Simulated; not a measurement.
# C3SiO2PH5, r2SCAN: a self-consistent calculation at fixed positions

Program: an electronic-structure code (development build), plane waves with its own PAW datasets. The system is an isolated atom, molecule or cluster in a periodic box.

## Input

Lengths are in Å, energies in eV and positions fractional. Keys for the starting density, mixing and convergence are left out.

```yaml
crystal:
  lattice:
    - [16.380857, 0.0, 0.0]
    - [0.0, 15.753782, 0.0]
    - [0.0, 0.0, 12.945739]
  atoms:
    - { symbol: C, position: [0.650659345, 0.399826408, 0.560265854] }
    - { symbol: C, position: [0.621769583, 0.471298016, 0.540715606] }
    - { symbol: Si, position: [0.578336301, 0.580389837, 0.533815607] }
    - { symbol: C, position: [0.498666756, 0.601869156, 0.465359126] }
    - { symbol: O, position: [0.46564844, 0.538258389, 0.411030694] }
    - { symbol: P, position: [0.376066558, 0.510742292, 0.475669005] }
    - { symbol: O, position: [0.328739532, 0.610999296, 0.448060484] }
    - { symbol: H, position: [0.675163769, 0.337766267, 0.561385511] }
    - { symbol: H, position: [0.617812636, 0.643572525, 0.588969306] }
    - { symbol: H, position: [0.478939223, 0.662233733, 0.448736598] }
    - { symbol: H, position: [0.400926214, 0.512308457, 0.564859687] }
    - { symbol: H, position: [0.324836231, 0.638091552, 0.520711646] }
kpoints:
  mp_grid: { grid: [1, 1, 1], shift: [0.0, 0.0, 0.0] }
magnetization:
  spin_polarized: false
scf:
  occupations: { method: gaussian, width: 0.0137 }
  lower_state_search: "off"
hamiltonian:
  pseudopotentials: { kind: paw }
  xc: r2scan
basis:
  ecutwfc: 500
```

## Result

- Free energy: -3362.5768 eV per cell, -280.2147 eV per atom (its zero depends on the PAW datasets)
- Energy extrapolated to zero smearing: -3362.5768 eV per cell
- Valence electrons: 38
- k-points at the start of the run: 1
- Spin: not polarised

Electrons near each atom are the smooth valence density's integral over a sphere (radii in Å: C 1.06, Si 1.40, O 0.95, P 1.39, H 0.66). The spheres may overlap, only waves up to 11 Å⁻¹ are summed, and the values aren't ionic charges.

| Atom | Electrons |
|---|---|
| C 1 | 4.38 |
| C 2 | 4.30 |
| Si 3 | 4.53 |
| C 4 | 4.88 |
| O 5 | 5.96 |
| P 6 | 5.61 |
| O 7 | 5.78 |
| H 8 | 0.87 |
| H 9 | 0.78 |
| H 10 | 0.96 |
| H 11 | 0.94 |
| H 12 | 0.90 |

Long-wave Fourier components of the smooth valence density, as its integral over the cell times exp(-iG·r), in electrons:

| h k l | d, Å | Re | Im |
|---|---|---|---|
| 1 0 0 | 16.381 | -27.9 | -2.26 |
| 0 1 0 | 15.754 | -31.9 | 8.29 |
| 0 0 1 | 12.946 | -34.5 | -2.57 |
| 1 1 0 | 11.355 | 30.0 | -4.67 |
| 1 -1 0 | 11.355 | 17.4 | 8.85 |
| 1 0 1 | 10.157 | 19.7 | 4.78 |
| 1 0 -1 | 10.157 | 30.7 | -0.39 |
| 0 1 1 | 10.002 | 32.2 | -5.16 |
| 0 1 -1 | 10.002 | 25.7 | -10.0 |
| 1 1 1 | 8.536 | -24.9 | 1.11 |
| 1 1 -1 | 8.536 | -29.5 | 7.26 |
| 1 -1 1 | 8.536 | -8.98 | -9.92 |
| 1 -1 -1 | 8.536 | -22.1 | -6.34 |
| 2 0 0 | 8.190 | 6.91 | 1.70 |

This state isn't known to be the ground state.
